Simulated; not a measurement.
# La2Fe2O6, PBE: a self-consistent calculation at fixed positions

Program: an electronic-structure code (development build), plane waves with its own PAW datasets. The cell is disordered. It was generated, and needn't be a real material.

## Input

Lengths are in Å, energies in eV and positions fractional. Keys for the starting density, mixing and convergence are left out.

```yaml
crystal:
  lattice:
    - [5.204836, 0.770392, 0.701292]
    - [1.193828, 6.272886, -0.122406]
    - [0.343568, 0.184693, 4.215483]
  atoms:
    - { symbol: La, position: [0.558659, 0.361187, 0.016583] }
    - { symbol: La, position: [0.968361, 0.757091, 0.940248] }
    - { symbol: Fe, position: [0.374117, 0.954067, 0.042269] }
    - { symbol: Fe, position: [0.141998, 0.261077, 0.721482] }
    - { symbol: O, position: [0.407215, 0.708151, 0.50391] }
    - { symbol: O, position: [0.031555, 0.390561, 0.221825] }
    - { symbol: O, position: [0.761429, 0.058223, 0.573567] }
    - { symbol: O, position: [0.736246, 0.53971, 0.472873] }
    - { symbol: O, position: [0.658817, 0.812365, 0.54134] }
    - { symbol: O, position: [0.496417, 0.065805, 0.417432] }
kpoints:
  mp_grid: { grid: [4, 3, 4], shift: [0.0, 0.5, 0.0] }
magnetization:
  spin_polarized: false
scf:
  occupations: { method: fermi_dirac }
  lower_state_search: "off"
hamiltonian:
  pseudopotentials: { kind: paw }
  xc: pbe
basis:
  ecutwfc: 420
```

## Result

- Free energy: -24850.4466 eV per cell, -2485.0447 eV per atom (its zero depends on the PAW datasets)
- Energy extrapolated to zero smearing: -24850.2597 eV per cell
- Valence electrons: 90
- k-points at the start of the run: 26
- Spin: not polarised

Electrons near each atom are the smooth valence density's integral over a sphere (radii in Å: La 1.40, Fe 1.40, O 0.95). The spheres may overlap, only waves up to 11 Å⁻¹ are summed, and the values aren't ionic charges.

| Atom | Electrons |
|---|---|
| La 1 | 8.24 |
| La 2 | 8.29 |
| Fe 3 | 15.48 |
| Fe 4 | 15.52 |
| O 5 | 5.52 |
| O 6 | 5.55 |
| O 7 | 5.55 |
| O 8 | 5.56 |
| O 9 | 5.57 |
| O 10 | 5.61 |

Long-wave Fourier components of the smooth valence density, as its integral over the cell times exp(-iG·r), in electrons:

| h k l | d, Å | Re | Im |
|---|---|---|---|
| 0 1 0 | 6.040 | 9.34 | -4.48 |
| 1 0 0 | 4.904 | -8.06 | -5.87 |
| 1 1 0 | 4.603 | -21.9 | -15.1 |
| 0 0 1 | 4.130 | -0.57 | 6.55 |
| 1 0 1 | 3.562 | 5.34 | -4.70 |
| 0 1 -1 | 3.464 | -2.38 | -1.98 |
| 1 1 1 | 3.387 | 1.11 | -2.56 |
| 0 1 1 | 3.356 | 10.9 | 0.30 |
| 1 -1 0 | 3.319 | -4.82 | 3.27 |
| 1 2 0 | 3.048 | -8.38 | 8.10 |
| 0 2 0 | 3.020 | -2.47 | 9.18 |
| 1 0 -1 | 2.868 | -2.19 | -21.4 |
| 1 1 -1 | 2.834 | 2.30 | 1.63 |
| 1 -1 1 | 2.825 | -16.2 | -3.01 |

This state isn't known to be the ground state.
